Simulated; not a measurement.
# Ge4Cu2, HSE06: a self-consistent calculation at fixed positions

Program: an electronic-structure code (development build), plane waves with its own PAW datasets. The cell is a known structure type with other elements put in, at an estimated volume. It was generated, and needn't be a real material.

## Input

Lengths are in Å, energies in eV and positions fractional. Keys for the starting density, mixing and convergence are left out.

```yaml
crystal:
  lattice:
    - [3.570827, 0.0, 0.0]
    - [0.0, 3.570827, 0.0]
    - [0.0, 0.0, 7.52391914]
  atoms:
    - { symbol: Ge, position: [0.0, 0.0, 0.0] }
    - { symbol: Ge, position: [0.5, 0.5, 0.0] }
    - { symbol: Cu, position: [0.0, 0.5, 0.275], spin: 0.7 }
    - { symbol: Cu, position: [0.5, 0.0, 0.725], spin: 0.7 }
    - { symbol: Ge, position: [0.0, 0.5, 0.637] }
    - { symbol: Ge, position: [0.5, 0.0, 0.363] }
  symmetry: { detect: false, time_reversal: true }
kpoints:
  mp_grid: { grid: [3, 3, 1], shift: [0, 0, 0] }
magnetization:
  spin_polarized: true
scf:
  occupations: { method: fermi_dirac, width: 0.028 }
hamiltonian:
  pseudopotentials: { kind: paw }
  xc: hse06
basis:
  ecutwfc: 420
```

## Result

The hybrid ran on the mesh above. Its free energy and density were then corrected to a 5×5×3 mesh, by adding the change that a PBE run showed between the two meshes.

- Free energy: -30429.6694 eV per cell, -5071.6116 eV per atom (its zero depends on the PAW datasets)
- Valence electrons: 94
- k-points at the start of the run: 5
- Spin: collinear
- Total spin moment of the cell: about 0.1 μB

Electrons near each atom are the smooth valence density's integral over a sphere (radii in Å: Ge 1.40, Cu 1.40). The spheres may overlap, only waves up to 11 Å⁻¹ are summed, and the values aren't ionic charges. The spin moments are the program's own, from other spheres that don't overlap.

| Atom | Electrons | Spin moment, μB |
|---|---|---|
| Ge 1 | 13.11 | 0.00 |
| Ge 2 | 13.11 | 0.00 |
| Cu 3 | 18.61 | 0.01 |
| Cu 4 | 18.61 | 0.01 |
| Ge 5 | 12.79 | 0.04 |
| Ge 6 | 12.79 | 0.04 |

Long-wave Fourier components of the smooth valence density, as its integral over the cell times exp(-iG·r), in electrons:

| h k l | d, Å | Re | Im |
|---|---|---|---|
| 0 0 1 | 7.524 | 3.37 | 0.00 |
| 0 0 2 | 3.762 | -11.9 | 0.00 |
| 0 1 1 | 3.226 | 0.00 | 14.6 |
| 0 1 -1 | 3.226 | 0.00 | -14.6 |
| 1 0 1 | 3.226 | 0.00 | -14.6 |
| 1 0 -1 | 3.226 | 0.00 | 14.6 |
| 0 1 2 | 2.590 | 0.00 | 8.96 |
| 0 1 -2 | 2.590 | 0.00 | -8.96 |
| 1 0 2 | 2.590 | 0.00 | -8.96 |
| 1 0 -2 | 2.590 | 0.00 | 8.96 |
| 1 1 0 | 2.525 | -26.6 | 0.00 |
| 1 -1 0 | 2.525 | -26.6 | 0.00 |
| 0 0 3 | 2.508 | 44.1 | 0.00 |
| 1 1 1 | 2.394 | 31.6 | 0.00 |

This state isn't known to be the ground state.
